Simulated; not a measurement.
# Rb2Br6W, r2SCAN: a self-consistent calculation at fixed positions

Program: an electronic-structure code (development build), plane waves with its own PAW datasets. The cell is strained, with displaced atoms. It was generated, and needn't be a real material.

## Input

Lengths are in Å, energies in eV and positions fractional. Keys for the starting density, mixing and convergence are left out.

```yaml
crystal:
  lattice:
    - [-0.00077, 5.156682, 5.138267]
    - [5.10864, -0.005306, 5.142803]
    - [5.116511, 5.169088, -0.013177]
  atoms:
    - { symbol: Rb, position: [0.239862, 0.243139, 0.264345] }
    - { symbol: Rb, position: [0.719062, 0.763489, 0.776039] }
    - { symbol: Br, position: [0.748344, 0.25356, 0.274394] }
    - { symbol: Br, position: [0.240301, 0.753737, 0.257042] }
    - { symbol: Br, position: [0.277214, 0.783184, 0.72911] }
    - { symbol: Br, position: [0.805254, 0.222947, 0.74599] }
    - { symbol: Br, position: [0.239834, 0.277183, 0.772765] }
    - { symbol: Br, position: [0.778273, 0.703274, 0.237301] }
    - { symbol: W, position: [0.001909, 0.01887, 0.986229] }
kpoints:
  mp_grid: { grid: [3, 3, 3], shift: [0.0, 0.5, 0.5] }
magnetization:
  spin_polarized: false
scf:
  occupations: { method: cold, width: 0.025 }
  lower_state_search: "off"
hamiltonian:
  pseudopotentials: { kind: paw }
  xc: r2scan
basis:
  ecutwfc: 500
```

## Result

- Free energy: -33719.9598 eV per cell, -3746.6622 eV per atom (its zero depends on the PAW datasets)
- Energy extrapolated to zero smearing: -33719.9589 eV per cell
- Valence electrons: 74
- k-points at the start of the run: 14
- Spin: not polarised

Electrons near each atom are the smooth valence density's integral over a sphere (radii in Å: Rb 1.40, Br 1.40, W 1.40). The spheres may overlap, only waves up to 11 Å⁻¹ are summed, and the values aren't ionic charges.

| Atom | Electrons |
|---|---|
| Rb 1 | 7.46 |
| Rb 2 | 7.46 |
| Br 3 | 6.11 |
| Br 4 | 6.13 |
| Br 5 | 6.16 |
| Br 6 | 6.31 |
| Br 7 | 6.13 |
| Br 8 | 6.09 |
| W 9 | 12.27 |

Long-wave Fourier components of the smooth valence density, as its integral over the cell times exp(-iG·r), in electrons:

| h k l | d, Å | Re | Im |
|---|---|---|---|
| 0 0 1 | 5.950 | 11.2 | 0.74 |
| 0 1 0 | 5.938 | 11.9 | -1.44 |
| 1 0 0 | 5.931 | 13.2 | -0.65 |
| 1 1 1 | 5.930 | 9.76 | -0.69 |
| 1 0 1 | 5.165 | 8.42 | 0.46 |
| 1 1 0 | 5.147 | 7.58 | -5.60 |
| 0 1 1 | 5.113 | 7.57 | 3.84 |
| 0 1 -1 | 3.652 | 10.8 | -2.87 |
| 2 1 1 | 3.640 | 11.3 | 0.80 |
| 1 1 2 | 3.636 | 10.9 | 0.86 |
| 1 -1 0 | 3.631 | 10.9 | 2.92 |
| 1 0 -1 | 3.631 | 10.8 | 1.45 |
| 1 2 1 | 3.624 | 12.1 | 0.29 |
| 1 0 2 | 3.116 | 6.03 | 1.52 |

This state isn't known to be the ground state.
